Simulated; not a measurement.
# Rh3PrB2, a composed functional: a self-consistent calculation at fixed positions

Program: an electronic-structure code (development build), plane waves with its own PAW datasets. The cell matches entry 1510809 of the Crystallography Open Database, at 1.009 times its volume per atom.

## Input

Lengths are in Å, energies in eV and positions fractional. Keys for the starting density, mixing and convergence are left out.

```yaml
crystal:
  lattice:
    - [2.738588, 4.743369, 0.0]
    - [-2.738588, 4.743369, 0.0]
    - [0.0, 0.0, 3.114197]
  atoms:
    - { symbol: Rh, position: [0.5, 0.5, 0.5] }
    - { symbol: Rh, position: [0.5, 0.0, 0.5] }
    - { symbol: Rh, position: [0.0, 0.5, 0.5] }
    - { symbol: Pr, position: [0.0, 0.0, 0.0] }
    - { symbol: B, position: [0.3333, 0.3334, 0.0] }
    - { symbol: B, position: [0.6666, 0.6667, 0.0] }
kpoints:
  mp_grid: { grid: [2, 2, 4], shift: [0, 0, 0] }
magnetization:
  spin_polarized: false
scf:
  occupations: { method: fermi_dirac }
hamiltonian:
  pseudopotentials: { kind: paw }
  xc:
    exchange: pbe
    correlation: pbe
    exx: [{ coeff: 0.249, omega: 0.905 }, { coeff: 0.088 }]
basis:
  ecutwfc: 420
```

## Result

The hybrid ran on the mesh above. Its free energy and density were then corrected to a 4×4×6 mesh, by adding the change that a PBE run showed between the two meshes.

- Free energy: -26466.4341 eV per cell, -4411.0723 eV per atom (its zero depends on the PAW datasets)
- Valence electrons: 70
- Spin: not polarised

Electrons near each atom are the smooth valence density's integral over a sphere (radii in Å: Rh 1.40, Pr 1.40, B 1.15). The spheres may overlap, only waves up to 11 Å⁻¹ are summed, and the values aren't ionic charges.

| Atom | Electrons |
|---|---|
| Rh 1 | 16.64 |
| Rh 2 | 16.64 |
| Rh 3 | 16.64 |
| Pr 4 | 10.49 |
| B 5 | 2.94 |
| B 6 | 2.94 |

Long-wave Fourier components of the smooth valence density, as the integral over the cell of the density times exp(-iG·r), in electrons:

| h k l | d, Å | Re | Im |
|---|---|---|---|
| 0 1 0 | 4.743 | -7.24 | 0.00 |
| 1 0 0 | 4.743 | -7.24 | 0.00 |
| 1 1 0 | 4.743 | -7.23 | 0.00 |
| 0 0 1 | 3.114 | -24.4 | 0.00 |
| 1 -1 0 | 2.739 | -2.95 | 0.00 |
| 1 2 0 | 2.739 | -2.95 | 0.00 |
| 2 1 0 | 2.739 | -2.95 | 0.00 |
| 0 1 1 | 2.603 | 12.7 | 0.00 |
| 0 1 -1 | 2.603 | 12.7 | 0.00 |
| 1 0 1 | 2.603 | 12.7 | 0.00 |
| 1 0 -1 | 2.603 | 12.7 | 0.00 |
| 1 1 1 | 2.603 | 12.7 | 0.00 |
| 1 1 -1 | 2.603 | 12.7 | 0.00 |
| 0 2 0 | 2.372 | 28.1 | 0.00 |

A later search on this cell and these settings reached a state 48 meV per atom lower, so the state above isn't the ground state. Spin polarisation was switched off, and a magnetic state may lie much lower.
